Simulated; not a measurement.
# Hg2, LDA: a self-consistent calculation at fixed positions

Program: an electronic-structure code (development build), plane waves with its own PAW datasets. The cell is a known structure type with other elements put in, at an estimated volume. It was generated, and needn't be a real material.

## Input

Lengths are in Å, energies in eV and positions fractional. Keys for the starting density, mixing and convergence are left out.

```yaml
crystal:
  lattice:
    - [3.072664, 0.0, 0.0]
    - [1.536327, 2.661008, 0.0]
    - [0.0, 0.0, 5.794529]
  atoms:
    - { symbol: Hg, position: [0.66666, 0.66667, 0.25] }
    - { symbol: Hg, position: [0.33333, 0.33333, 0.75] }
kpoints:
  mp_grid: { grid: [7, 7, 3], shift: [0.0, 0.0, 0.5] }
magnetization:
  spin_polarized: false
scf:
  occupations: { method: fermi_dirac, width: 0.01 }
  lower_state_search: "off"
hamiltonian:
  pseudopotentials: { kind: paw }
  xc: lda
basis:
  ecutwfc: 420
```

## Result

- Free energy: -27044.7263 eV per cell, -13522.3632 eV per atom (its zero depends on the PAW datasets)
- Energy extrapolated to zero smearing: -27044.7259 eV per cell
- Valence electrons: 40
- k-points at the start of the run: 16
- Spin: not polarised

Electrons near each atom are the smooth valence density's integral over a sphere (radii in Å: Hg 1.40). The spheres may overlap, only waves up to 11 Å⁻¹ are summed, and the values aren't ionic charges.

| Atom | Electrons |
|---|---|
| Hg 1 | 18.53 |
| Hg 2 | 18.53 |

Long-wave Fourier components of the smooth valence density, as its integral over the cell times exp(-iG·r), in electrons:

| h k l | d, Å | Re | Im |
|---|---|---|---|
| 0 0 2 | 2.897 | -24.3 | 0.00 |
| 1 0 0 | 2.661 | -11.2 | 0.00 |
| 1 1 0 | 2.661 | -11.2 | 0.00 |
| 0 1 0 | 2.661 | -11.2 | 0.00 |
| 0 1 1 | 2.418 | 17.4 | 0.00 |
| 0 1 -1 | 2.418 | -17.4 | 0.00 |
| 1 0 1 | 2.418 | 17.4 | 0.00 |
| 1 0 -1 | 2.418 | -17.4 | 0.00 |
| 1 1 1 | 2.418 | -17.4 | 0.00 |
| 1 1 -1 | 2.418 | 17.4 | 0.00 |
| 1 1 2 | 1.960 | 7.51 | 0.00 |
| 1 1 -2 | 1.960 | 7.51 | 0.00 |
| 0 1 2 | 1.960 | 7.51 | 0.00 |
| 0 1 -2 | 1.960 | 7.51 | 0.00 |

This state isn't known to be the ground state.
